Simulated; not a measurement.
# K2OsO2Cl4, PBE: a self-consistent calculation at fixed positions

Program: an electronic-structure code (development build), plane waves with its own PAW datasets. The cell is a slab in vacuum. It was generated, and needn't be a real material.

## Input

Lengths are in Å, energies in eV and positions fractional. Keys for the starting density, mixing and convergence are left out.

```yaml
crystal:
  lattice:
    - [6.57229, 0.0, 0.0]
    - [-2.894304, 5.890743, 0.0]
    - [0.0, 0.0, 20.97894512]
  atoms:
    - { symbol: K, position: [0.151723, 0.842981, 0.43507287] }
    - { symbol: K, position: [0.451568, 0.516896, 0.56492167] }
    - { symbol: Os, position: [0.785705, 0.163692, 0.50010105] }
    - { symbol: O, position: [0.92302, 0.062914, 0.55282242] }
    - { symbol: O, position: [0.680298, 0.307813, 0.4464363] }
    - { symbol: Cl, position: [0.937875, 0.510258, 0.56431772] }
    - { symbol: Cl, position: [0.475078, 0.043239, 0.56492713] }
    - { symbol: Cl, position: [0.652622, 0.862007, 0.43807701] }
    - { symbol: Cl, position: [0.124113, 0.331503, 0.43811056] }
kpoints:
  mp_grid: { grid: [3, 3, 1], shift: [0.0, 0.5, 0.0] }
magnetization:
  spin_polarized: false
scf:
  occupations: { method: fermi_dirac }
hamiltonian:
  pseudopotentials: { kind: paw }
  xc: pbe
basis:
  ecutwfc: 420
```

## Result

- Free energy: -19918.9610 eV per cell, -2213.2179 eV per atom (its zero depends on the PAW datasets)
- Energy extrapolated to zero smearing: -19918.9604 eV per cell
- Valence electrons: 74
- k-points at the start of the run: 5
- Spin: not polarised

Electrons near each atom are the smooth valence density's integral over a sphere (radii in Å: K 1.40, Os 1.40, O 0.95, Cl 1.28). The spheres may overlap, only waves up to 11 Å⁻¹ are summed, and the values aren't ionic charges.

| Atom | Electrons |
|---|---|
| K 1 | 7.79 |
| K 2 | 7.79 |
| Os 3 | 15.92 |
| O 4 | 5.67 |
| O 5 | 5.61 |
| Cl 6 | 6.24 |
| Cl 7 | 6.31 |
| Cl 8 | 6.37 |
| Cl 9 | 6.26 |

Long-wave Fourier components of the smooth valence density, as its integral over the cell times exp(-iG·r), in electrons:

| h k l | d, Å | Re | Im |
|---|---|---|---|
| 0 0 1 | 20.979 | -68.8 | 0.21 |
| 0 0 2 | 10.489 | 54.5 | -0.30 |
| 0 0 3 | 6.993 | -34.7 | 0.22 |
| 1 0 0 | 5.899 | 3.33 | 14.6 |
| 0 1 0 | 5.891 | 7.46 | -13.9 |
| 1 0 1 | 5.678 | -4.24 | -16.9 |
| 1 0 -1 | 5.678 | -2.43 | -12.1 |
| 0 1 1 | 5.671 | -6.17 | 11.3 |
| 0 1 -1 | 5.671 | -8.65 | 16.2 |
| 1 -1 0 | 5.575 | -13.3 | 11.7 |
| 1 -1 1 | 5.388 | 12.5 | -10.7 |
| 1 -1 -1 | 5.388 | 13.0 | -12.2 |
| 0 0 4 | 5.245 | 14.0 | 0.01 |
| 1 0 2 | 5.141 | 4.90 | 18.2 |

This state isn't known to be the ground state.
